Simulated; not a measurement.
# Au2InLu, PBE: a self-consistent calculation at fixed positions

Program: an electronic-structure code (development build), plane waves with its own PAW datasets. The cell is strained, with displaced atoms. It was generated, and needn't be a real material.

## Input

Lengths are in Å, energies in eV and positions fractional. Keys for the starting density, mixing and convergence are left out.

```yaml
crystal:
  lattice:
    - [-0.033273, 3.489145, 3.523878]
    - [3.316683, -0.003449, 3.494053]
    - [3.355106, 3.497744, -0.041873]
  atoms:
    - { symbol: Au, position: [0.248666, 0.257843, 0.248717] }
    - { symbol: Au, position: [0.743906, 0.75133, 0.751737] }
    - { symbol: In, position: [0.001256, 0.009463, 0.994712] }
    - { symbol: Lu, position: [0.494687, 0.513166, 0.486666] }
kpoints:
  mp_grid: { grid: [5, 5, 5], shift: [0.5, 0.0, 0.5] }
magnetization:
  spin_polarized: false
scf:
  occupations: { method: fermi_dirac }
  lower_state_search: "off"
hamiltonian:
  pseudopotentials: { kind: paw }
  xc: pbe
basis:
  ecutwfc: 420
```

## Result

- Free energy: -46631.5871 eV per cell, -11657.8968 eV per atom (its zero depends on the PAW datasets)
- Energy extrapolated to zero smearing: -46631.5651 eV per cell
- Valence electrons: 76
- k-points at the start of the run: 63
- Spin: not polarised

Electrons near each atom are the smooth valence density's integral over a sphere (radii in Å: Au 1.40, In 1.40, Lu 1.40). The spheres may overlap, only waves up to 11 Å⁻¹ are summed, and the values aren't ionic charges.

| Atom | Electrons |
|---|---|
| Au 1 | 17.88 |
| Au 2 | 17.88 |
| In 3 | 11.46 |
| Lu 4 | 22.86 |

Long-wave Fourier components of the smooth valence density, as its integral over the cell times exp(-iG·r), in electrons:

| h k l | d, Å | Re | Im |
|---|---|---|---|
| 0 0 1 | 4.026 | -10.1 | -1.35 |
| 1 0 0 | 4.013 | -10.8 | -0.74 |
| 0 1 0 | 3.966 | -10.9 | 1.09 |
| 1 1 1 | 3.961 | -9.64 | -1.00 |
| 1 1 0 | 3.529 | 0.64 | -1.36 |
| 1 0 1 | 3.495 | 0.57 | 1.83 |
| 0 1 1 | 3.352 | 0.80 | 0.58 |
| 0 1 -1 | 2.488 | 40.4 | -3.61 |
| 2 1 1 | 2.479 | 40.4 | 1.08 |
| 1 0 -1 | 2.456 | 40.1 | -0.54 |
| 1 1 2 | 2.421 | 39.4 | 1.58 |
| 1 -1 0 | 2.417 | 39.3 | 2.99 |
| 1 2 1 | 2.406 | 39.1 | -1.93 |
| 1 1 -1 | 2.131 | -8.79 | 1.26 |

This state isn't known to be the ground state.
